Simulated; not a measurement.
# Tl3Se3As, a composed functional: a self-consistent calculation at fixed positions

Program: an electronic-structure code (development build), plane waves with its own PAW datasets. The cell matches entry 1527527 of the Crystallography Open Database, at 1.043 times its volume per atom.

## Input

Lengths are in Å, energies in eV and positions fractional. Keys for the starting density, mixing and convergence are left out.

```yaml
crystal:
  lattice:
    - [5.004289, 2.889224, 2.397871]
    - [-5.004289, 2.889224, 2.397871]
    - [0.0, -5.778458, 2.397871]
  atoms:
    - { symbol: Tl, position: [0.2052, 0.2052, 0.5896] }
    - { symbol: Tl, position: [0.5896, 0.2052, 0.2052] }
    - { symbol: Tl, position: [0.2052, 0.5896, 0.2052] }
    - { symbol: Se, position: [0.6532, 0.6532, 0.0376] }
    - { symbol: Se, position: [0.0376, 0.6532, 0.6532] }
    - { symbol: Se, position: [0.6532, 0.0376, 0.6532] }
    - { symbol: As, position: [0.745, 0.745, 0.745] }
kpoints:
  mp_grid: { grid: [3, 3, 3], shift: [0.0, 0.0, 0.0] }
magnetization:
  spin_polarized: false
scf:
  occupations: { method: fermi_dirac }
  lower_state_search: "off"
hamiltonian:
  pseudopotentials: { kind: paw }
  xc: { exchange: r2scan, correlation: pbesol }
basis:
  ecutwfc: 500
```

## Result

- Free energy: -55742.0638 eV per cell, -7963.1520 eV per atom (its zero depends on the PAW datasets)
- Energy extrapolated to zero smearing: -55742.0416 eV per cell
- Valence electrons: 102
- k-points at the start of the run: 6
- Spin: not polarised

Electrons near each atom are the smooth valence density's integral over a sphere (radii in Å: Tl 1.40, Se 1.40, As 1.40). The spheres may overlap, only waves up to 11 Å⁻¹ are summed, and the values aren't ionic charges.

| Atom | Electrons |
|---|---|
| Tl 1 | 11.17 |
| Tl 2 | 11.17 |
| Tl 3 | 11.17 |
| Se 4 | 15.10 |
| Se 5 | 15.10 |
| Se 6 | 15.10 |
| As 7 | 14.45 |

Long-wave Fourier components of the smooth valence density, as its integral over the cell times exp(-iG·r), in electrons:

| h k l | d, Å | Re | Im |
|---|---|---|---|
| 1 0 0 | 5.535 | -5.89 | 18.4 |
| 0 0 1 | 5.535 | -5.89 | 18.4 |
| 0 1 0 | 5.535 | -5.89 | 18.4 |
| 0 1 -1 | 5.004 | 0.83 | 0.00 |
| 1 0 -1 | 5.004 | 0.83 | 0.00 |
| 1 -1 0 | 5.004 | 0.83 | 0.00 |
| 1 1 -1 | 3.712 | 11.4 | 9.71 |
| 1 -1 1 | 3.712 | 11.4 | 9.71 |
| 1 -1 -1 | 3.712 | 11.4 | -9.71 |
| 0 1 1 | 3.322 | -25.2 | 20.6 |
| 1 0 1 | 3.322 | -25.2 | 20.6 |
| 1 1 0 | 3.322 | -25.2 | 20.6 |
| 0 1 -2 | 2.982 | -5.81 | -3.59 |
| 0 2 -1 | 2.982 | -5.81 | 3.59 |

This state isn't known to be the ground state.
